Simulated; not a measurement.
# Se2Yb2, r2SCAN: a self-consistent calculation at fixed positions

Program: an electronic-structure code (development build), plane waves with its own PAW datasets. The cell is strained, with displaced atoms. It was generated, and needn't be a real material.

## Input

Lengths are in Å, energies in eV and positions fractional. Keys for the starting density, mixing and convergence are left out.

```yaml
crystal:
  lattice:
    - [-2.773626, -0.101083, 2.748103]
    - [2.833006, -0.066162, 2.807484]
    - [0.034921, 5.484061, -0.167244]
  atoms:
    - { symbol: Se, position: [0.014618, 0.016724, 0.500483] }
    - { symbol: Se, position: [0.492716, 0.506381, 0.008024] }
    - { symbol: Yb, position: [0.997993, 0.990937, 0.998661] }
    - { symbol: Yb, position: [0.495741, 0.499308, 0.487902] }
kpoints:
  mp_grid: { grid: [5, 5, 4], shift: [0.0, 0.0, 0.5] }
magnetization:
  spin_polarized: false
scf:
  occupations: { method: fermi_dirac, width: 0.0434 }
  lower_state_search: standard
hamiltonian:
  pseudopotentials: { kind: paw }
  xc: r2scan
basis:
  ecutwfc: 500
```

## Result

- Free energy: -38576.4118 eV per cell, -9644.1030 eV per atom (its zero depends on the PAW datasets)
- Energy extrapolated to zero smearing: -38576.4047 eV per cell
- Valence electrons: 80
- k-points at the start of the run: 50
- Spin: not polarised

Electrons near each atom are the smooth valence density's integral over a sphere (radii in Å: Se 1.40, Yb 1.40). The spheres may overlap, only waves up to 11 Å⁻¹ are summed, and the values aren't ionic charges.

| Atom | Electrons |
|---|---|
| Se 1 | 15.38 |
| Se 2 | 15.39 |
| Yb 3 | 22.22 |
| Yb 4 | 22.24 |

Long-wave Fourier components of the smooth valence density, as its integral over the cell times exp(-iG·r), in electrons:

| h k l | d, Å | Re | Im |
|---|---|---|---|
| 0 0 1 | 5.476 | 0.04 | -2.10 |
| 0 1 0 | 3.987 | -0.09 | 0.17 |
| 1 0 0 | 3.900 | -0.04 | -2.02 |
| 0 1 -1 | 3.276 | 11.5 | 0.67 |
| 1 0 -1 | 3.258 | 11.5 | -0.87 |
| 0 1 1 | 3.172 | 11.4 | 4.75 |
| 1 0 1 | 3.101 | 11.2 | 3.20 |
| 1 -1 0 | 2.803 | 52.6 | 0.69 |
| 1 1 0 | 2.773 | 52.0 | -0.40 |
| 0 0 2 | 2.738 | 51.5 | 1.52 |
| 1 1 -1 | 2.537 | 0.16 | 3.98 |
| 1 -1 -1 | 2.509 | -0.09 | 1.17 |
| 1 -1 1 | 2.481 | 0.05 | -1.72 |
| 1 1 1 | 2.416 | 0.22 | 1.01 |

This state isn't known to be the ground state.
